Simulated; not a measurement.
# Cl6Sc2, PBE: a self-consistent calculation at fixed positions

Program: an electronic-structure code (development build), plane waves with its own PAW datasets. The cell is a known structure type with other elements put in, then strained and with its atoms displaced. It was generated, and needn't be a real material.

## Input

Lengths are in Å, energies in eV and positions fractional. Keys for the starting density, mixing and convergence are left out.

```yaml
crystal:
  lattice:
    - [-0.041269, 4.690413, 0.018063]
    - [4.93813, -0.041269, 0.02393]
    - [2.396716, 2.285537, -10.294826]
  atoms:
    - { symbol: Cl, position: [0.735291, 0.220091, 0.460828] }
    - { symbol: Cl, position: [0.209221, 0.794363, 0.462935] }
    - { symbol: Sc, position: [0.200295, 0.108036, 0.735809] }
    - { symbol: Sc, position: [0.840447, 0.924594, 0.239352] }
    - { symbol: Cl, position: [0.50439, 0.987432, 0.959] }
    - { symbol: Cl, position: [0.036371, 0.445818, 0.011075] }
    - { symbol: Cl, position: [0.392059, 0.424468, 0.255947] }
    - { symbol: Cl, position: [0.656784, 0.626404, 0.733856] }
kpoints:
  mp_grid: { grid: [4, 4, 2], shift: [0.0, 0.5, 0.5] }
magnetization:
  spin_polarized: false
scf:
  occupations: { method: cold, width: 0.0162 }
  lower_state_search: "off"
hamiltonian:
  pseudopotentials: { kind: paw }
  xc: pbe
basis:
  ecutwfc: 420
```

## Result

- Free energy: -10754.0427 eV per cell, -1344.2553 eV per atom (its zero depends on the PAW datasets)
- Energy extrapolated to zero smearing: -10754.0427 eV per cell
- Valence electrons: 64
- k-points at the start of the run: 16
- Spin: not polarised

Electrons near each atom are the smooth valence density's integral over a sphere (radii in Å: Cl 1.28, Sc 1.40). The spheres may overlap, only waves up to 11 Å⁻¹ are summed, and the values aren't ionic charges.

| Atom | Electrons |
|---|---|
| Cl 1 | 6.07 |
| Cl 2 | 6.06 |
| Sc 3 | 8.86 |
| Sc 4 | 8.86 |
| Cl 5 | 6.06 |
| Cl 6 | 6.06 |
| Cl 7 | 6.07 |
| Cl 8 | 6.08 |

Long-wave Fourier components of the smooth valence density, as the integral over the cell of the density times exp(-iG·r), in electrons:

| h k l | d, Å | Re | Im |
|---|---|---|---|
| 0 0 1 | 10.315 | -0.98 | -2.01 |
| 0 0 2 | 5.158 | -6.83 | 4.00 |
| 0 1 0 | 4.813 | 7.50 | -1.54 |
| 0 1 1 | 4.791 | 0.06 | 0.32 |
| 1 0 0 | 4.581 | 0.15 | -0.58 |
| 1 0 1 | 4.566 | 6.08 | -2.99 |
| 0 1 -1 | 4.030 | -3.73 | -2.08 |
| 0 1 2 | 3.992 | -2.79 | 1.30 |
| 1 0 -1 | 3.889 | -6.44 | 2.06 |
| 1 0 2 | 3.861 | 1.57 | -4.33 |
| 0 0 3 | 3.438 | 2.91 | -3.14 |
| 1 -1 0 | 3.430 | 4.35 | 0.72 |
| 1 1 1 | 3.372 | 5.44 | -8.69 |
| 1 -1 1 | 3.256 | 7.53 | 5.40 |

This state isn't known to be the ground state.
